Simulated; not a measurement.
# PbVO3, HSE06: a self-consistent calculation at fixed positions

Program: an electronic-structure code (development build), plane waves with its own PAW datasets. The cell matches entry 4004042 of the Crystallography Open Database, at 0.995 times its volume per atom.

## Input

Lengths are in Å, energies in eV and positions fractional. Keys for the starting density, mixing and convergence are left out.

```yaml
crystal:
  lattice:
    - [3.79728059, 0.0, 0.0]
    - [0.0, 3.79728059, 0.0]
    - [0.0, 0.0, 4.66864933]
  atoms:
    - { symbol: Pb, position: [0.0, 0.0, 0.0], spin: 0.0 }
    - { symbol: V, position: [0.5, 0.5, 0.5668], spin: 2.0 }
    - { symbol: O, position: [0.5, 0.5, 0.2102], spin: 0.0 }
    - { symbol: O, position: [0.5, 0.0, 0.6889], spin: 0.0 }
    - { symbol: O, position: [0.0, 0.5, 0.6889], spin: 0.0 }
kpoints:
  mp_grid: { grid: [5, 5, 4], shift: [0, 0, 0] }
magnetization:
  spin_polarized: true
scf:
  occupations: { method: fermi_dirac }
hamiltonian:
  pseudopotentials: { kind: paw }
  xc: hse06
basis:
  ecutwfc: 420
```

## Result

- Free energy: -16525.1033 eV per cell, -3305.0207 eV per atom (its zero depends on the PAW datasets)
- Energy extrapolated to zero smearing: -16525.1033 eV per cell
- Valence electrons: 45
- k-points at the start of the run: 18
- Spin: collinear
- Total spin moment of the cell: about 1.0 μB

Electrons near each atom are the smooth valence density's integral over a sphere (radii in Å: Pb 1.40, V 1.40, O 0.95). The spheres may overlap, only waves up to 11 Å⁻¹ are summed, and the values aren't ionic charges. The spin moments are the program's own, from other spheres that don't overlap.

| Atom | Electrons | Spin moment, μB |
|---|---|---|
| Pb 1 | 11.90 | 0.00 |
| V 2 | 13.38 | 0.73 |
| O 3 | 5.73 | -0.08 |
| O 4 | 5.75 | 0.01 |
| O 5 | 5.75 | 0.01 |

Long-wave Fourier components of the smooth valence density, as its integral over the cell times exp(-iG·r), in electrons:

| h k l | d, Å | Re | Im |
|---|---|---|---|
| 0 0 1 | 4.669 | -1.86 | 8.96 |
| 0 1 0 | 3.797 | -5.24 | 0.00 |
| 1 0 0 | 3.797 | -5.24 | 0.00 |
| 0 1 1 | 2.946 | 13.6 | 1.01 |
| 0 1 -1 | 2.946 | 13.6 | -1.01 |
| 1 0 1 | 2.946 | 13.6 | 1.01 |
| 1 0 -1 | 2.946 | 13.6 | -1.01 |
| 1 1 0 | 2.685 | 9.87 | 0.00 |
| 1 -1 0 | 2.685 | 9.87 | 0.00 |
| 0 0 2 | 2.334 | 1.47 | -12.0 |
| 1 1 1 | 2.328 | 3.07 | -7.73 |
| 1 1 -1 | 2.328 | 3.07 | 7.73 |
| 1 -1 1 | 2.328 | 3.07 | -7.73 |
| 1 -1 -1 | 2.328 | 3.07 | 7.73 |

This state isn't known to be the ground state. A hybrid can settle in a wrong state on a partly filled d or f shell, so these values are doubtful.
